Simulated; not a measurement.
# Zn2P2Ca, a composed functional: a self-consistent calculation at fixed positions

Program: an electronic-structure code (development build), plane waves with its own PAW datasets. The cell is disordered. It was generated, and needn't be a real material.

## Input

Lengths are in Å, energies in eV and positions fractional. Keys for the starting density, mixing and convergence are left out.

```yaml
crystal:
  lattice:
    - [4.700572, -0.413746, 0.038918]
    - [-0.010572, 4.291101, -0.422424]
    - [-0.287391, 0.460815, 5.203722]
  atoms:
    - { symbol: Zn, position: [0.972818, 0.365651, 0.530103] }
    - { symbol: Zn, position: [0.653448, 0.028014, 0.183887] }
    - { symbol: P, position: [0.139847, 0.924349, 0.271815] }
    - { symbol: P, position: [0.339239, 0.457135, 0.17037] }
    - { symbol: Ca, position: [0.513587, 0.737926, 0.686787] }
kpoints:
  mp_grid: { grid: [4, 4, 4], shift: [0.5, 0.5, 0.0] }
magnetization:
  spin_polarized: false
scf:
  occupations: { method: gaussian, width: 0.066 }
  lower_state_search: "off"
hamiltonian:
  pseudopotentials: { kind: paw }
  xc:
    exchange: { pbe: { weight: 1.0, kappa: 0.531, mu: 0.2538 } }
    correlation: pbesol
basis:
  ecutwfc: 420
```

## Result

- Free energy: -10010.3986 eV per cell, -2002.0797 eV per atom (its zero depends on the PAW datasets)
- Energy extrapolated to zero smearing: -10010.3968 eV per cell
- Valence electrons: 44
- k-points at the start of the run: 32
- Spin: not polarised

Electrons near each atom are the smooth valence density's integral over a sphere (radii in Å: Zn 1.40, P 1.39, Ca 1.40). The spheres may overlap, only waves up to 11 Å⁻¹ are summed, and the values aren't ionic charges.

| Atom | Electrons |
|---|---|
| Zn 1 | 11.24 |
| Zn 2 | 11.43 |
| P 3 | 4.61 |
| P 4 | 4.52 |
| Ca 5 | 8.48 |

Long-wave Fourier components of the smooth valence density, as its integral over the cell times exp(-iG·r), in electrons:

| h k l | d, Å | Re | Im |
|---|---|---|---|
| 0 0 1 | 5.224 | -7.85 | -7.03 |
| 1 0 0 | 4.692 | -2.85 | 5.38 |
| 0 1 0 | 4.294 | 2.29 | -1.41 |
| 1 0 -1 | 3.591 | -11.9 | 0.26 |
| 1 0 1 | 3.398 | -6.50 | 1.02 |
| 0 1 -1 | 3.341 | 13.5 | 12.8 |
| 1 -1 0 | 3.322 | -10.2 | 17.2 |
| 0 1 1 | 3.293 | 3.00 | -6.51 |
| 1 1 0 | 3.033 | -5.75 | -4.16 |
| 1 -1 -1 | 2.839 | 5.30 | -7.34 |
| 1 -1 1 | 2.768 | 3.02 | -0.42 |
| 1 1 -1 | 2.677 | -10.4 | 11.6 |
| 0 0 2 | 2.612 | -3.07 | -12.7 |
| 1 1 1 | 2.572 | 15.3 | 12.5 |

This state isn't known to be the ground state.
